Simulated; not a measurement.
# SnAs2Tl2S6, r2SCAN +U: a self-consistent calculation at fixed positions

Program: an electronic-structure code (development build), plane waves with its own PAW datasets. The cell is a crystal's, with a point defect. It was generated, and needn't be a real material.

## Input

Lengths are in Å, energies in eV and positions fractional. Keys for the starting density, mixing and convergence are left out.

```yaml
crystal:
  lattice:
    - [6.831454, 0.091855, 0.069757]
    - [-3.336178, 5.732376, 0.002931]
    - [0.074812, 0.046823, 7.21819]
  atoms:
    - { symbol: Sn, position: [0.987072, 0.990365, 0.00891] }
    - { symbol: As, position: [0.328107, 0.666149, 0.38415] }
    - { symbol: Tl, position: [0.662167, 0.325513, 0.610325] }
    - { symbol: As, position: [0.344218, 0.67037, 0.907052] }
    - { symbol: Tl, position: [0.65152, 0.309029, 0.07539] }
    - { symbol: S, position: [0.181197, 0.315951, 0.767919] }
    - { symbol: S, position: [0.665836, 0.845216, 0.772222] }
    - { symbol: S, position: [0.121886, 0.790861, 0.758719] }
    - { symbol: S, position: [0.798315, 0.666633, 0.249542] }
    - { symbol: S, position: [0.321989, 0.121244, 0.225159] }
    - { symbol: S, position: [0.856845, 0.198388, 0.223895] }
kpoints:
  mp_grid: { grid: [3, 3, 3], shift: [0.5, 0.0, 0.5] }
magnetization:
  spin_polarized: false
scf:
  occupations: { method: fermi_dirac, width: 0.0219 }
  lower_state_search: "off"
hamiltonian:
  pseudopotentials: { kind: paw }
  xc: r2scan
  hubbard:
    projectors: all-electron-ortho-atomic
    sites: [{ species: As, l: p, u_eff: 2.35 }]
basis:
  ecutwfc: 500
```

## Result

- Free energy: -44113.4242 eV per cell, -4010.3113 eV per atom (its zero depends on the PAW datasets)
- Energy extrapolated to zero smearing: -44113.4216 eV per cell
- Valence electrons: 106
- k-points at the start of the run: 14
- Spin: not polarised

Electrons near each atom are the smooth valence density's integral over a sphere (radii in Å: Sn 1.40, As 1.40, Tl 1.40, S 1.32). The spheres may overlap, only waves up to 11 Å⁻¹ are summed, and the values aren't ionic charges.

| Atom | Electrons |
|---|---|
| Sn 1 | 12.21 |
| As 2 | 13.30 |
| Tl 3 | 11.11 |
| As 4 | 14.22 |
| Tl 5 | 11.76 |
| S 6 | 5.30 |
| S 7 | 5.41 |
| S 8 | 5.25 |
| S 9 | 5.27 |
| S 10 | 5.41 |
| S 11 | 5.49 |

Eigenvalues of the Hubbard occupation matrices (for one spin):

- As 2 4p: 0.29 0.33 0.76
- As 4 4p: 0.40 0.41 0.59

Long-wave Fourier components of the smooth valence density, as the integral over the cell of the density times exp(-iG·r), in electrons:

| h k l | d, Å | Re | Im |
|---|---|---|---|
| 0 0 1 | 7.217 | 18.2 | -0.22 |
| 1 0 0 | 5.949 | -8.22 | -3.25 |
| 1 -1 0 | 5.810 | -7.61 | 4.76 |
| 0 1 0 | 5.776 | -5.31 | 4.68 |
| 1 0 1 | 4.646 | 11.9 | 0.32 |
| 1 -1 1 | 4.550 | 5.85 | 1.78 |
| 0 1 1 | 4.538 | 6.94 | -1.91 |
| 1 0 -1 | 4.537 | 4.81 | 1.50 |
| 1 -1 -1 | 4.502 | 14.1 | 0.88 |
| 0 1 -1 | 4.482 | 15.4 | 0.92 |
| 0 0 2 | 3.608 | 1.14 | 5.17 |
| 2 -1 0 | 3.414 | 39.0 | 0.72 |
| 1 1 0 | 3.394 | 38.3 | 2.04 |
| 1 -2 0 | 3.316 | 38.6 | -3.11 |

This state isn't known to be the ground state.
